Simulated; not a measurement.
# F12K2Nb2, PBE: a self-consistent calculation at fixed positions

Program: an electronic-structure code (development build), plane waves with its own PAW datasets. The cell is a slab in vacuum. It was generated, and needn't be a real material.

## Input

Lengths are in Å, energies in eV and positions fractional. Keys for the starting density, mixing and convergence are left out.

```yaml
crystal:
  lattice:
    - [5.252112, 0.0, 0.0]
    - [-0.002118, -5.15485, 0.0]
    - [0.0, 0.0, 22.75852109]
  atoms:
    - { symbol: F, position: [0.2884, 0.831555, 0.47143784] }
    - { symbol: F, position: [0.135945, 0.274183, 0.37819948] }
    - { symbol: F, position: [0.728381, 0.110159, 0.46972129] }
    - { symbol: F, position: [0.877795, 0.713057, 0.37429035] }
    - { symbol: F, position: [0.746093, 0.829426, 0.68672579] }
    - { symbol: F, position: [0.909505, 0.232999, 0.58684527] }
    - { symbol: F, position: [0.321333, 0.068363, 0.67982591] }
    - { symbol: F, position: [0.143935, 0.692235, 0.59000527] }
    - { symbol: F, position: [0.317947, 0.23738, 0.53073935] }
    - { symbol: F, position: [0.698432, 0.299075, 0.31611302] }
    - { symbol: F, position: [0.732567, 0.662233, 0.53094033] }
    - { symbol: F, position: [0.309507, 0.706508, 0.31327421] }
    - { symbol: K, position: [0.50479, 0.480391, 0.42255396] }
    - { symbol: K, position: [0.526669, 0.43866, 0.63774767] }
    - { symbol: Nb, position: [0.030231, 0.964527, 0.53321081] }
    - { symbol: Nb, position: [0.007942, 0.987104, 0.3160659] }
kpoints:
  mp_grid: { grid: [4, 4, 1], shift: [0.5, 0.5, 0.0] }
magnetization:
  spin_polarized: false
scf:
  occupations: { method: fermi_dirac }
hamiltonian:
  pseudopotentials: { kind: paw }
  xc: pbe
basis:
  ecutwfc: 420
```

## Result

- Free energy: -21882.6730 eV per cell, -1367.6671 eV per atom (its zero depends on the PAW datasets)
- Energy extrapolated to zero smearing: -21882.4172 eV per cell
- Valence electrons: 128
- k-points at the start of the run: 8
- Spin: not polarised

Electrons near each atom are the smooth valence density's integral over a sphere (radii in Å: F 0.96, K 1.40, Nb 1.40). The spheres may overlap, only waves up to 11 Å⁻¹ are summed, and the values aren't ionic charges.

| Atom | Electrons |
|---|---|
| F 1 | 6.66 |
| F 2 | 6.59 |
| F 3 | 6.62 |
| F 4 | 6.61 |
| F 5 | 6.41 |
| F 6 | 6.66 |
| F 7 | 6.44 |
| F 8 | 6.64 |
| F 9 | 6.65 |
| F 10 | 6.59 |
| F 11 | 6.62 |
| F 12 | 6.60 |
| K 13 | 7.89 |
| K 14 | 7.86 |
| Nb 15 | 11.11 |
| Nb 16 | 10.83 |

Long-wave Fourier components of the smooth valence density, as its integral over the cell times exp(-iG·r), in electrons:

| h k l | d, Å | Re | Im |
|---|---|---|---|
| 0 0 1 | 22.759 | -91.7 | -8.59 |
| 0 0 2 | 11.379 | 19.7 | 3.77 |
| 0 0 3 | 7.586 | 20.8 | 10.5 |
| 0 0 4 | 5.690 | -7.83 | -19.0 |
| 1 0 0 | 5.252 | 10.1 | -1.38 |
| 0 1 0 | 5.155 | 11.9 | 2.52 |
| 1 0 1 | 5.118 | -8.67 | -7.00 |
| 1 0 -1 | 5.118 | -7.20 | 10.6 |
| 0 1 1 | 5.027 | -7.26 | 1.22 |
| 0 1 -1 | 5.027 | -6.52 | -2.94 |
| 1 0 2 | 4.769 | 2.49 | 1.88 |
| 1 0 -2 | 4.769 | 3.72 | -6.36 |
| 0 1 2 | 4.696 | -0.25 | -3.75 |
| 0 1 -2 | 4.696 | 0.46 | 1.19 |

This state isn't known to be the ground state.
